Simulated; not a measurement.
# O6Bi2W2, r2SCAN: a self-consistent calculation at fixed positions

Program: an electronic-structure code (development build), plane waves with its own PAW datasets. The cell is a known structure type with other elements put in, at an estimated volume. It was generated, and needn't be a real material.

## Input

Lengths are in Å, energies in eV and positions fractional. Keys for the starting density, mixing and convergence are left out.

```yaml
crystal:
  lattice:
    - [5.630881, 0.0, 0.0]
    - [-2.815441, 4.876487, 0.0]
    - [0.0, -3.250988, 5.363033]
  atoms:
    - { symbol: O, position: [0.5375, 0.479, 0.7815] }
    - { symbol: O, position: [0.3025, 0.84, 0.7815] }
    - { symbol: O, position: [0.9415, 0.244, 0.7815] }
    - { symbol: O, position: [0.4625, 0.521, 0.2185] }
    - { symbol: O, position: [0.6975, 0.16, 0.2185] }
    - { symbol: O, position: [0.0585, 0.756, 0.2185] }
    - { symbol: Bi, position: [0.3404, 0.6808, 0.0212] }
    - { symbol: Bi, position: [0.6596, 0.3192, 0.9788] }
    - { symbol: W, position: [0.1312, 0.2624, 0.3936] }
    - { symbol: W, position: [0.8688, 0.7376, 0.6064] }
kpoints:
  mp_grid: { grid: [4, 4, 4], shift: [0.0, 0.0, 0.5] }
magnetization:
  spin_polarized: false
scf:
  occupations: { method: cold, width: 0.0888 }
  lower_state_search: "off"
hamiltonian:
  pseudopotentials: { kind: paw }
  xc: r2scan
basis:
  ecutwfc: 500
```

## Result

- Free energy: -49011.7302 eV per cell, -4901.1730 eV per atom (its zero depends on the PAW datasets)
- Energy extrapolated to zero smearing: -49011.7276 eV per cell
- Valence electrons: 94
- k-points at the start of the run: 12
- Spin: not polarised

Electrons near each atom are the smooth valence density's integral over a sphere (radii in Å: O 0.95, Bi 1.40, W 1.40). The spheres may overlap, only waves up to 11 Å⁻¹ are summed, and the values aren't ionic charges.

| Atom | Electrons |
|---|---|
| O 1 | 5.71 |
| O 2 | 5.71 |
| O 3 | 5.71 |
| O 4 | 5.71 |
| O 5 | 5.71 |
| O 6 | 5.71 |
| Bi 7 | 13.25 |
| Bi 8 | 13.25 |
| W 9 | 11.82 |
| W 10 | 11.82 |

Long-wave Fourier components of the smooth valence density, as its integral over the cell times exp(-iG·r), in electrons:

| h k l | d, Å | Re | Im |
|---|---|---|---|
| 0 0 1 | 5.363 | 12.5 | 0.00 |
| 0 1 -1 | 4.667 | -1.70 | 0.00 |
| 1 0 0 | 4.667 | -1.70 | 0.00 |
| 1 -1 0 | 4.667 | -1.70 | 0.00 |
| 0 1 0 | 4.170 | -14.5 | 0.00 |
| 1 0 -1 | 4.170 | -14.5 | 0.00 |
| 1 -1 1 | 4.170 | -14.5 | 0.00 |
| 1 -1 -1 | 3.103 | -22.8 | 0.00 |
| 0 1 -2 | 3.103 | -22.8 | 0.00 |
| 1 0 1 | 3.103 | -22.8 | 0.00 |
| 1 -2 1 | 2.815 | 16.5 | 0.00 |
| 1 1 -1 | 2.815 | 16.5 | 0.00 |
| 2 -1 0 | 2.815 | 16.5 | 0.00 |
| 0 1 1 | 2.686 | -9.54 | 0.00 |

This state isn't known to be the ground state.
